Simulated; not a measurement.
# Pb2Al4O8B, a composed functional: a self-consistent calculation at fixed positions

Program: an electronic-structure code (development build), plane waves with its own PAW datasets. The cell is a crystal's, with a point defect. It was generated, and needn't be a real material.

## Input

Lengths are in Å, energies in eV and positions fractional. Keys for the starting density, mixing and convergence are left out.

```yaml
crystal:
  lattice:
    - [-8.6894, 0.046383, 0.032297]
    - [-0.01936, 0.022488, 5.178158]
    - [-0.034999, 4.729087, 2.609557]
  atoms:
    - { symbol: Pb, position: [0.753301, 0.924146, 0.089192] }
    - { symbol: Pb, position: [0.279786, 0.021212, 0.946566] }
    - { symbol: Al, position: [0.944231, 0.366554, 0.381946] }
    - { symbol: Al, position: [0.060118, 0.729744, 0.650191] }
    - { symbol: Al, position: [0.545008, 0.341949, 0.334426] }
    - { symbol: Al, position: [0.443053, 0.746952, 0.636313] }
    - { symbol: O, position: [0.918561, 0.967764, 0.407163] }
    - { symbol: O, position: [0.049626, 0.37458, 0.639463] }
    - { symbol: O, position: [0.564777, 0.981796, 0.403574] }
    - { symbol: O, position: [0.446408, 0.426063, 0.593028] }
    - { symbol: O, position: [0.009458, 0.623729, 0.012027] }
    - { symbol: O, position: [0.519588, 0.620556, 0.991785] }
    - { symbol: O, position: [0.762926, 0.452102, 0.408239] }
    - { symbol: O, position: [0.220931, 0.831233, 0.652573] }
    - { symbol: B, position: [0.738074, 0.572939, 0.830989] }
kpoints:
  mp_grid: { grid: [2, 4, 4], shift: [0.0, 0.0, 0.0] }
magnetization:
  spin_polarized: false
scf:
  occupations: { method: fermi_dirac, width: 0.0561 }
  lower_state_search: "off"
hamiltonian:
  pseudopotentials: { kind: paw }
  xc: { exchange: r2scan, correlation: pbesol }
basis:
  ecutwfc: 500
```

## Result

- Free energy: -30764.8124 eV per cell, -2050.9875 eV per atom (its zero depends on the PAW datasets)
- Energy extrapolated to zero smearing: -30764.8002 eV per cell
- Valence electrons: 91
- k-points at the start of the run: 20
- Spin: not polarised

Electrons near each atom are the smooth valence density's integral over a sphere (radii in Å: Pb 1.40, Al 1.40, O 0.95, B 1.15). The spheres may overlap, only waves up to 11 Å⁻¹ are summed, and the values aren't ionic charges.

| Atom | Electrons |
|---|---|
| Pb 1 | 11.93 |
| Pb 2 | 11.77 |
| Al 3 | 4.25 |
| Al 4 | 5.10 |
| Al 5 | 3.82 |
| Al 6 | 4.15 |
| O 7 | 5.77 |
| O 8 | 5.83 |
| O 9 | 5.93 |
| O 10 | 5.81 |
| O 11 | 5.78 |
| O 12 | 5.84 |
| O 13 | 5.85 |
| O 14 | 5.94 |
| B 15 | 2.06 |

Long-wave Fourier components of the smooth valence density, as its integral over the cell times exp(-iG·r), in electrons:

| h k l | d, Å | Re | Im |
|---|---|---|---|
| 1 0 0 | 8.689 | -0.79 | 4.74 |
| 0 0 1 | 4.718 | 2.34 | 2.31 |
| 0 1 1 | 4.556 | 9.31 | 3.38 |
| 0 1 0 | 4.523 | 7.17 | 10.8 |
| 2 0 0 | 4.344 | -2.16 | 1.67 |
| 1 0 1 | 4.165 | 18.0 | -1.48 |
| 1 0 -1 | 4.128 | -21.0 | -2.86 |
| 1 1 1 | 4.054 | -0.19 | 1.50 |
| 1 -1 -1 | 4.016 | -1.43 | 0.02 |
| 1 1 0 | 4.014 | -2.88 | -2.85 |
| 1 -1 0 | 4.010 | 0.82 | -3.31 |
| 2 0 1 | 3.213 | -7.86 | 1.25 |
| 2 0 -1 | 3.179 | -11.9 | -0.91 |
| 2 1 1 | 3.163 | -16.1 | 5.56 |

This state isn't known to be the ground state.
